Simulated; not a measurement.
# Mn4O4Pb2, r2SCAN: a self-consistent calculation at fixed positions

Program: an electronic-structure code (development build), plane waves with its own PAW datasets. The cell is a known structure type with other elements put in, at an estimated volume. It was generated, and needn't be a real material.

## Input

Lengths are in Å, energies in eV and positions fractional. Keys for the starting density, mixing and convergence are left out.

```yaml
crystal:
  lattice:
    - [2.68178274, 4.12923819, 3.09984229]
    - [5.7634024, 0.0, 0.0]
    - [-2.68178274, 4.12923819, -3.09984229]
  atoms:
    - { symbol: Mn, position: [0.0, 0.5, 0.5] }
    - { symbol: Mn, position: [0.0, 0.0, 0.5] }
    - { symbol: O, position: [0.641, 0.865, 0.749] }
    - { symbol: O, position: [0.249, 0.635, 0.141] }
    - { symbol: O, position: [0.359, 0.135, 0.251] }
    - { symbol: O, position: [0.751, 0.365, 0.859] }
    - { symbol: Pb, position: [0.375, 0.75, 0.875] }
    - { symbol: Pb, position: [0.625, 0.25, 0.125] }
    - { symbol: Mn, position: [0.5, 0.0, 0.5] }
    - { symbol: Mn, position: [0.0, 0.5, 0.0] }
kpoints:
  mp_grid: { grid: [4, 4, 4], shift: [0.0, 0.0, 0.0] }
magnetization:
  spin_polarized: false
scf:
  occupations: { method: fermi_dirac }
  lower_state_search: "off"
hamiltonian:
  pseudopotentials: { kind: paw }
  xc: r2scan
basis:
  ecutwfc: 500
```

## Result

- Free energy: -41720.0353 eV per cell, -4172.0035 eV per atom (its zero depends on the PAW datasets)
- Energy extrapolated to zero smearing: -41719.7165 eV per cell
- Valence electrons: 112
- k-points at the start of the run: 24
- Spin: not polarised

Electrons near each atom are the smooth valence density's integral over a sphere (radii in Å: Mn 1.40, O 0.95, Pb 1.40). The spheres may overlap, only waves up to 11 Å⁻¹ are summed, and the values aren't ionic charges.

| Atom | Electrons |
|---|---|
| Mn 1 | 14.41 |
| Mn 2 | 14.41 |
| O 3 | 5.74 |
| O 4 | 5.74 |
| O 5 | 5.74 |
| O 6 | 5.74 |
| Pb 7 | 12.12 |
| Pb 8 | 12.12 |
| Mn 9 | 14.47 |
| Mn 10 | 14.47 |

Long-wave Fourier components of the smooth valence density, as its integral over the cell times exp(-iG·r), in electrons:

| h k l | d, Å | Re | Im |
|---|---|---|---|
| 0 0 1 | 4.958 | -3.88 | 0.00 |
| 1 0 0 | 4.958 | 3.88 | 0.00 |
| 0 1 -1 | 4.720 | -13.3 | 0.00 |
| 1 1 0 | 4.720 | -13.3 | 0.00 |
| 1 0 1 | 4.129 | -15.6 | 0.00 |
| 1 0 -1 | 3.100 | -1.65 | 0.00 |
| 1 1 1 | 2.998 | 23.4 | 0.00 |
| 1 -1 1 | 2.998 | -23.4 | 0.00 |
| 2 1 0 | 2.905 | -3.54 | 0.00 |
| 0 1 -2 | 2.905 | 3.54 | 0.00 |
| 1 2 -1 | 2.876 | 1.84 | 0.00 |
| 0 1 1 | 2.656 | -33.3 | 0.00 |
| 1 -1 0 | 2.656 | -33.3 | 0.00 |
| 0 2 -1 | 2.545 | -14.0 | 0.00 |

This state isn't known to be the ground state.
